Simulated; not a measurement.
# NH2, a composed functional: a self-consistent calculation at fixed positions

Program: an electronic-structure code (development build), plane waves with its own PAW datasets. The system is an isolated atom, molecule or cluster in a periodic box.

## Input

Lengths are in Å, energies in eV and positions fractional. Keys for the starting density, mixing and convergence are left out.

```yaml
crystal:
  lattice:
    - [10.277884, 0.0, 0.0]
    - [0.0, 11.504153, 0.0]
    - [0.0, 0.0, 10.865797]
  atoms:
    - { symbol: "N", position: [0.464949949, 0.519759883, 0.488220028], spin: 1.0 }
    - { symbol: H, position: [0.535050051, 0.557903024, 0.540053736] }
    - { symbol: H, position: [0.504086133, 0.442096976, 0.459946264] }
kpoints:
  mp_grid: { grid: [1, 1, 1], shift: [0.0, 0.0, 0.0] }
magnetization:
  spin_polarized: true
scf:
  occupations: { method: cold, width: 0.0618 }
hamiltonian:
  pseudopotentials: { kind: paw }
  xc: { exchange: { rpbe: 0.34, b88: 0.66 }, correlation: lyp }
basis:
  ecutwfc: 420
```

## Result

- Free energy: -415.8913 eV per cell, -138.6304 eV per atom (its zero depends on the PAW datasets)
- Energy extrapolated to zero smearing: -415.8913 eV per cell
- Valence electrons: 7
- k-points at the start of the run: 1
- Spin: collinear
- Total spin moment of the cell: about 1.0 μB

Electrons near each atom are the smooth valence density's integral over a sphere (radii in Å: N 1.02, H 0.66). The spheres may overlap, only waves up to 11 Å⁻¹ are summed, and the values aren't ionic charges. The spin moments are the program's own, from other spheres that don't overlap.

| Atom | Electrons | Spin moment, μB |
|---|---|---|
| N 1 | 4.95 | 0.24 |
| H 2 | 0.97 | 0.00 |
| H 3 | 0.95 | 0.00 |

Long-wave Fourier components of the smooth valence density, as its integral over the cell times exp(-iG·r), in electrons:

| h k l | d, Å | Re | Im |
|---|---|---|---|
| 0 1 0 | 11.504 | -6.64 | 0.67 |
| 0 0 1 | 10.866 | -6.69 | -0.40 |
| 1 0 0 | 10.278 | -6.54 | -0.99 |
| 0 1 1 | 7.899 | 6.28 | -0.26 |
| 0 1 -1 | 7.899 | 6.42 | -1.02 |
| 1 1 0 | 7.665 | 6.32 | 0.35 |
| 1 -1 0 | 7.665 | 6.09 | 1.56 |
| 1 0 1 | 7.467 | 6.13 | 1.32 |
| 1 0 -1 | 7.467 | 6.39 | 0.58 |
| 1 1 1 | 6.263 | -5.86 | -0.72 |
| 1 1 -1 | 6.263 | -6.25 | 0.05 |
| 1 -1 1 | 6.263 | -5.78 | -1.83 |
| 1 -1 -1 | 6.263 | -5.88 | -1.18 |
| 0 2 0 | 5.752 | 5.67 | -1.19 |

This state isn't known to be the ground state.
